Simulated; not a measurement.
# Br4Be2, a composed functional: a self-consistent calculation at fixed positions

Program: an electronic-structure code (development build), plane waves with its own PAW datasets. The cell is a known structure type with other elements put in, then strained and with its atoms displaced. It was generated, and needn't be a real material.

## Input

Lengths are in Å, energies in eV and positions fractional. Keys for the starting density, mixing and convergence are left out.

```yaml
crystal:
  lattice:
    - [-0.007222, -0.006618, 5.470824]
    - [5.521203, 0.000366, -0.007302]
    - [2.764552, 5.133158, -2.745271]
  atoms:
    - { symbol: Br, position: [0.104734, 0.07775, 0.237405] }
    - { symbol: Br, position: [0.880765, 0.917192, 0.760966] }
    - { symbol: Br, position: [0.401804, 0.340163, 0.765302] }
    - { symbol: Br, position: [0.629793, 0.686609, 0.239493] }
    - { symbol: Be, position: [0.267329, 0.017271, 0.011417] }
    - { symbol: Be, position: [0.776795, 0.984684, 0.020591] }
kpoints:
  mp_grid: { grid: [4, 4, 4], shift: [0.5, 0.0, 0.0] }
magnetization:
  spin_polarized: false
scf:
  occupations: { method: fermi_dirac }
  lower_state_search: "off"
hamiltonian:
  pseudopotentials: { kind: paw }
  xc:
    exchange: { pbe: { weight: 1.0, kappa: 0.745, mu: 0.1167 } }
    correlation: lyp
basis:
  ecutwfc: 420
```

## Result

- Free energy: -11086.5949 eV per cell, -1847.7658 eV per atom (its zero depends on the PAW datasets)
- Energy extrapolated to zero smearing: -11086.5949 eV per cell
- Valence electrons: 32
- k-points at the start of the run: 32
- Spin: not polarised

Electrons near each atom are the smooth valence density's integral over a sphere (radii in Å: Br 1.40, Be 1.31). The spheres may overlap, only waves up to 11 Å⁻¹ are summed, and the values aren't ionic charges.

| Atom | Electrons |
|---|---|
| Br 1 | 6.26 |
| Br 2 | 6.16 |
| Br 3 | 6.15 |
| Br 4 | 6.21 |
| Be 5 | 2.22 |
| Be 6 | 2.64 |

Long-wave Fourier components of the smooth valence density, as its integral over the cell times exp(-iG·r), in electrons:

| h k l | d, Å | Re | Im |
|---|---|---|---|
| 0 0 1 | 5.130 | 4.08 | -0.18 |
| 0 1 1 | 4.862 | 6.50 | -1.14 |
| 0 1 0 | 4.862 | 6.37 | 0.52 |
| 1 0 -1 | 4.832 | -0.12 | 0.90 |
| 1 0 0 | 4.822 | 0.18 | 1.11 |
| 1 -1 -1 | 3.891 | 0.04 | 0.07 |
| 1 1 0 | 3.881 | 0.92 | 0.61 |
| 1 -1 -2 | 3.103 | -11.6 | -0.16 |
| 1 -1 0 | 3.098 | 11.7 | 0.12 |
| 1 1 -1 | 3.097 | 11.4 | -0.59 |
| 1 1 1 | 3.093 | -11.3 | 0.84 |
| 0 1 2 | 2.907 | -1.04 | -0.74 |
| 0 1 -1 | 2.907 | -1.18 | 0.52 |
| 1 0 -2 | 2.903 | -0.15 | -0.30 |

This state isn't known to be the ground state.
